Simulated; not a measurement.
# S6B2Sc2, PBE: a self-consistent calculation at fixed positions

Program: an electronic-structure code (development build), plane waves with its own PAW datasets. The cell is a known structure type with other elements put in, at an estimated volume. It was generated, and needn't be a real material.

## Input

Lengths are in Å, energies in eV and positions fractional. Keys for the starting density, mixing and convergence are left out.

```yaml
crystal:
  lattice:
    - [5.770073, 0.0, 0.0]
    - [-2.885037, 4.997032, 0.0]
    - [-2.885037, 1.665677, 6.182449]
  atoms:
    - { symbol: S, position: [0.96038, 0.75, 0.75] }
    - { symbol: S, position: [0.25, 0.46038, 0.75] }
    - { symbol: S, position: [0.53962, 0.03962, 0.75] }
    - { symbol: S, position: [0.03962, 0.25, 0.25] }
    - { symbol: S, position: [0.75, 0.53962, 0.25] }
    - { symbol: S, position: [0.46038, 0.96038, 0.25] }
    - { symbol: B, position: [0.25, 0.75, 0.75] }
    - { symbol: B, position: [0.75, 0.25, 0.25] }
    - { symbol: Sc, position: [0.0, 0.0, 0.0] }
    - { symbol: Sc, position: [0.5, 0.5, 0.5] }
kpoints:
  mp_grid: { grid: [4, 4, 3], shift: [0.5, 0.5, 0.5] }
magnetization:
  spin_polarized: false
scf:
  occupations: { method: gaussian, width: 0.0752 }
  lower_state_search: "off"
hamiltonian:
  pseudopotentials: { kind: paw }
  xc: pbe
basis:
  ecutwfc: 420
```

## Result

- Free energy: -10004.6218 eV per cell, -1000.4622 eV per atom (its zero depends on the PAW datasets)
- Energy extrapolated to zero smearing: -10004.6218 eV per cell
- Valence electrons: 64
- k-points at the start of the run: 16
- Spin: not polarised

Electrons near each atom are the smooth valence density's integral over a sphere (radii in Å: S 1.32, B 1.15, Sc 1.40). The spheres may overlap, only waves up to 11 Å⁻¹ are summed, and the values aren't ionic charges.

| Atom | Electrons |
|---|---|
| S 1 | 5.73 |
| S 2 | 5.73 |
| S 3 | 5.73 |
| S 4 | 5.73 |
| S 5 | 5.73 |
| S 6 | 5.73 |
| B 7 | 4.04 |
| B 8 | 4.04 |
| Sc 9 | 9.56 |
| Sc 10 | 9.56 |

Long-wave Fourier components of the smooth valence density, as its integral over the cell times exp(-iG·r), in electrons:

| h k l | d, Å | Re | Im |
|---|---|---|---|
| 0 1 1 | 4.399 | 7.86 | 0.00 |
| 1 0 -1 | 4.399 | 7.86 | 0.00 |
| 1 -1 0 | 4.399 | 7.86 | 0.00 |
| 0 1 -1 | 3.399 | 20.1 | 0.00 |
| 1 0 1 | 3.399 | 20.1 | 0.00 |
| 1 -1 -2 | 3.399 | 20.1 | 0.00 |
| 0 0 2 | 3.091 | -6.87 | 0.00 |
| 1 1 0 | 2.885 | 7.95 | 0.00 |
| 2 -1 -1 | 2.885 | 7.95 | 0.00 |
| 1 -2 -1 | 2.885 | 7.95 | 0.00 |
| 1 1 -1 | 2.614 | 9.87 | 0.00 |
| 1 1 1 | 2.614 | -9.87 | 0.00 |
| 1 -2 0 | 2.614 | -9.87 | 0.00 |
| 1 -2 -2 | 2.614 | 9.87 | 0.00 |

This state isn't known to be the ground state.
